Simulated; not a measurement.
# N3Zn3Li3, a composed functional: a self-consistent calculation at fixed positions

Program: an electronic-structure code (development build), plane waves with its own PAW datasets. The cell is a slab in vacuum. It was generated, and needn't be a real material.

## Input

Lengths are in Å, energies in eV and positions fractional. Keys for the starting density, mixing and convergence are left out.

```yaml
crystal:
  lattice:
    - [3.477531, 0.0, 0.0]
    - [-1.783616, 2.978769, 0.0]
    - [0.0, 0.0, 15.492584]
  atoms:
    - { symbol: "N", position: [0.232068, 0.904881, 0.082708] }
    - { symbol: "N", position: [0.531177, 0.421112, 0.258481] }
    - { symbol: "N", position: [0.792053, 0.058646, 0.44106] }
    - { symbol: Zn, position: [0.784237, 0.06843, 0.06349] }
    - { symbol: Zn, position: [0.028303, 0.764327, 0.213141] }
    - { symbol: Zn, position: [0.383616, 0.400579, 0.410766] }
    - { symbol: Li, position: [0.511889, 0.460502, 0.135979] }
    - { symbol: Li, position: [0.849253, 0.198226, 0.339005] }
    - { symbol: Li, position: [0.16259, 0.817641, 0.483319] }
kpoints:
  mp_grid: { grid: [6, 6, 1], shift: [0.5, 0.0, 0.0] }
magnetization:
  spin_polarized: false
scf:
  occupations: { method: cold, width: 0.1269 }
  lower_state_search: "off"
hamiltonian:
  pseudopotentials: { kind: paw }
  xc: { exchange: { rpbe: 0.66, pbe: 0.34 }, correlation: lda }
basis:
  ecutwfc: 420
```

## Result

- Free energy: -11862.3722 eV per cell, -1318.0414 eV per atom (its zero depends on the PAW datasets)
- Energy extrapolated to zero smearing: -11862.3722 eV per cell
- Valence electrons: 60
- k-points at the start of the run: 18
- Spin: not polarised

Electrons near each atom are the smooth valence density's integral over a sphere (radii in Å: N 1.02, Zn 1.40, Li 1.40). The spheres may overlap, only waves up to 11 Å⁻¹ are summed, and the values aren't ionic charges.

| Atom | Electrons |
|---|---|
| N 1 | 5.04 |
| N 2 | 5.02 |
| N 3 | 5.03 |
| Zn 4 | 12.05 |
| Zn 5 | 12.30 |
| Zn 6 | 11.98 |
| Li 7 | 4.58 |
| Li 8 | 4.57 |
| Li 9 | 3.54 |

Long-wave Fourier components of the smooth valence density, as its integral over the cell times exp(-iG·r), in electrons:

| h k l | d, Å | Re | Im |
|---|---|---|---|
| 0 0 1 | 15.493 | 0.46 | -36.6 |
| 0 0 2 | 7.746 | 4.92 | -2.94 |
| 0 0 3 | 5.164 | -4.90 | -18.4 |
| 0 0 4 | 3.873 | 0.66 | 5.01 |
| 0 0 5 | 3.099 | 6.20 | -20.4 |
| 1 -1 0 | 3.023 | 6.25 | -1.74 |
| 1 0 0 | 2.984 | 1.78 | 1.86 |
| 0 1 0 | 2.979 | 4.23 | -1.67 |
| 1 -1 1 | 2.967 | -13.6 | -5.94 |
| 1 -1 -1 | 2.967 | -1.00 | 4.25 |
| 1 0 1 | 2.930 | 5.86 | 4.31 |
| 1 0 -1 | 2.930 | 5.48 | 8.38 |
| 0 1 1 | 2.925 | 11.3 | 6.04 |
| 0 1 -1 | 2.925 | 8.81 | 3.66 |

This state isn't known to be the ground state.
